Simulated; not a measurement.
# Ti6C4Al2, a composed functional +U: a self-consistent calculation at fixed positions

Program: an electronic-structure code (development build), plane waves with its own PAW datasets. The cell is strained, with displaced atoms. It was generated, and needn't be a real material.

## Input

Lengths are in Å, energies in eV and positions fractional. Keys for the starting density, mixing and convergence are left out.

```yaml
crystal:
  lattice:
    - [1.613524, 2.746687, 0.016379]
    - [-1.560274, 2.715943, -0.019709]
    - [0.22003, -0.011724, 19.436938]
  atoms:
    - { symbol: Ti, position: [0.963005, 0.990447, 0.001996] }
    - { symbol: Ti, position: [0.929615, 0.015159, 0.501219] }
    - { symbol: C, position: [0.278728, 0.387781, 0.565313] }
    - { symbol: C, position: [0.687934, 0.6432, 0.07099] }
    - { symbol: C, position: [0.371901, 0.312319, 0.934353] }
    - { symbol: C, position: [0.658397, 0.704021, 0.429512] }
    - { symbol: Ti, position: [0.332638, 0.31184, 0.130316] }
    - { symbol: Ti, position: [0.693523, 0.646796, 0.634423] }
    - { symbol: Ti, position: [0.341767, 0.282473, 0.361913] }
    - { symbol: Ti, position: [0.660333, 0.629541, 0.878262] }
    - { symbol: Al, position: [0.99468, 0.031123, 0.253816] }
    - { symbol: Al, position: [0.035392, 0.989001, 0.745921] }
kpoints:
  mp_grid: { grid: [6, 7, 1], shift: [0.0, 0.5, 0.5] }
magnetization:
  spin_polarized: false
scf:
  occupations: { method: fermi_dirac }
  lower_state_search: "off"
hamiltonian:
  pseudopotentials: { kind: paw }
  xc: { exchange: { rpbe: 0.3, pbe: 0.7 }, correlation: pbe }
  hubbard:
    projectors: atomic
    sites: [{ species: Ti, l: d, u: 5.67, j: 0.62 }]
total_charge: -1
basis:
  ecutwfc: 420
```

## Result

- Free energy: -17048.7283 eV per cell, -1420.7274 eV per atom (its zero depends on the PAW datasets)
- Energy extrapolated to zero smearing: -17048.6323 eV per cell
- Valence electrons: 95
- k-points at the start of the run: 22
- Spin: not polarised

Electrons near each atom are the smooth valence density's integral over a sphere (radii in Å: Ti 1.40, C 1.06, Al 1.40). The spheres may overlap, only waves up to 11 Å⁻¹ are summed, and the values aren't ionic charges.

| Atom | Electrons |
|---|---|
| Ti 1 | 11.28 |
| Ti 2 | 11.24 |
| C 3 | 3.86 |
| C 4 | 3.91 |
| C 5 | 3.98 |
| C 6 | 3.81 |
| Ti 7 | 11.10 |
| Ti 8 | 11.03 |
| Ti 9 | 11.06 |
| Ti 10 | 11.19 |
| Al 11 | 2.13 |
| Al 12 | 2.03 |

Eigenvalues of the Hubbard occupation matrices (for one spin):

- Ti 1 3d: 0.32 0.34 0.37 0.53 0.54
- Ti 2 3d: 0.30 0.31 0.31 0.56 0.59
- Ti 7 3d: 0.23 0.24 0.34 0.57 0.61
- Ti 8 3d: 0.24 0.27 0.37 0.52 0.62
- Ti 9 3d: 0.23 0.26 0.29 0.60 0.63
- Ti 10 3d: 0.25 0.28 0.31 0.55 0.63

Long-wave Fourier components of the smooth valence density, as its integral over the cell times exp(-iG·r), in electrons:

| h k l | d, Å | Re | Im |
|---|---|---|---|
| 0 0 1 | 19.433 | 0.96 | -0.92 |
| 0 0 2 | 9.717 | 24.0 | -0.53 |
| 0 0 3 | 6.478 | 2.86 | 1.50 |
| 0 0 4 | 4.858 | -17.0 | 0.46 |
| 0 0 5 | 3.887 | -4.93 | 2.33 |
| 0 0 6 | 3.239 | 12.1 | -0.59 |
| 0 0 7 | 2.776 | -2.97 | -2.13 |
| 1 0 0 | 2.767 | -3.57 | 5.07 |
| 1 0 1 | 2.747 | -15.3 | 0.04 |
| 1 0 -1 | 2.732 | 12.7 | -2.08 |
| 1 1 0 | 2.731 | -5.21 | 2.37 |
| 0 1 0 | 2.721 | -2.94 | -2.47 |
| 1 1 -1 | 2.705 | -10.9 | -3.87 |
| 1 1 1 | 2.704 | 15.1 | 2.22 |

This state isn't known to be the ground state.
